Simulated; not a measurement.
# CeDy, PBE: a self-consistent calculation at fixed positions

Program: an electronic-structure code (development build), plane waves with its own PAW datasets. The cell is a known structure type with other elements put in, at an estimated volume. It was generated, and needn't be a real material.

## Input

Lengths are in Å, energies in eV and positions fractional. Keys for the starting density, mixing and convergence are left out.

```yaml
crystal:
  lattice:
    - [0.0, 3.0822274, 3.0822274]
    - [3.0822274, 0.0, 3.0822274]
    - [3.0822274, 3.0822274, 0.0]
  atoms:
    - { symbol: Ce, position: [0.5, 0.5, 0.5], spin: 1, spin_axis: [1.0, 0.0, 0.0] }
    - { symbol: Dy, position: [0.0, 0.0, 0.0], spin: 5, spin_axis: [1.0, 0.0, 0.0] }
kpoints:
  mp_grid: { grid: [5, 5, 5], shift: [0.0, 0.0, 0.0] }
magnetization:
  noncollinear: true
  spin_orbit: false
  spin_spiral: { q: [0.0, 0.0, 0.0] }
scf:
  occupations: { method: fermi_dirac }
hamiltonian:
  pseudopotentials: { kind: paw }
  xc: pbe
basis:
  ecutwfc: 420
```

## Result

- Free energy: -17179.6137 eV per cell, -8589.8068 eV per atom (its zero depends on the PAW datasets)
- Energy extrapolated to zero smearing: -17179.4551 eV per cell
- Valence electrons: 32
- k-points at the start of the run: 10
- Spin: spinor wavefunctions

Electrons near each atom are the smooth valence density's integral over a sphere (radii in Å: Ce 1.40, Dy 1.40). The spheres may overlap, only waves up to 11 Å⁻¹ are summed, and the values aren't ionic charges. The spin moments are the program's own, under a smooth weight round each atom that overlaps its neighbours', so an atom can show some of a neighbour's spin and they needn't add up to the total. Each is in the spiral's frame at its atom.

| Atom | Electrons | Spin moment (x, y, z), μB |
|---|---|---|
| Ce 1 | 9.56 | 0.65, -0.01, 0.00 |
| Dy 2 | 18.08 | 4.58, 0.00, 0.00 |

Long-wave Fourier components of the smooth valence density, as its integral over the cell times exp(-iG·r), in electrons:

| h k l | d, Å | Re | Im |
|---|---|---|---|
| 0 1 0 | 3.559 | 8.16 | 0.00 |
| 1 0 0 | 3.559 | 8.16 | 0.00 |
| 0 0 1 | 3.559 | 8.16 | 0.00 |
| 1 1 1 | 3.559 | 8.16 | 0.00 |
| 1 1 0 | 3.082 | 17.5 | 0.00 |
| 0 1 1 | 3.082 | 17.5 | 0.00 |
| 1 0 1 | 3.082 | 17.5 | 0.00 |
| 1 -1 0 | 2.179 | 11.7 | 0.00 |
| 1 2 1 | 2.179 | 11.7 | 0.00 |
| 2 1 1 | 2.179 | 11.7 | 0.00 |
| 0 1 -1 | 2.179 | 11.7 | 0.00 |
| 1 0 -1 | 2.179 | 11.7 | 0.00 |
| 1 1 2 | 2.179 | 11.7 | 0.00 |
| 0 2 1 | 1.859 | 6.79 | 0.00 |

A later search on this cell and these settings reached a state 7.5 meV per atom lower, so the state above isn't the ground state. An open f shell has many self-consistent states, and a run often ends in a higher one.
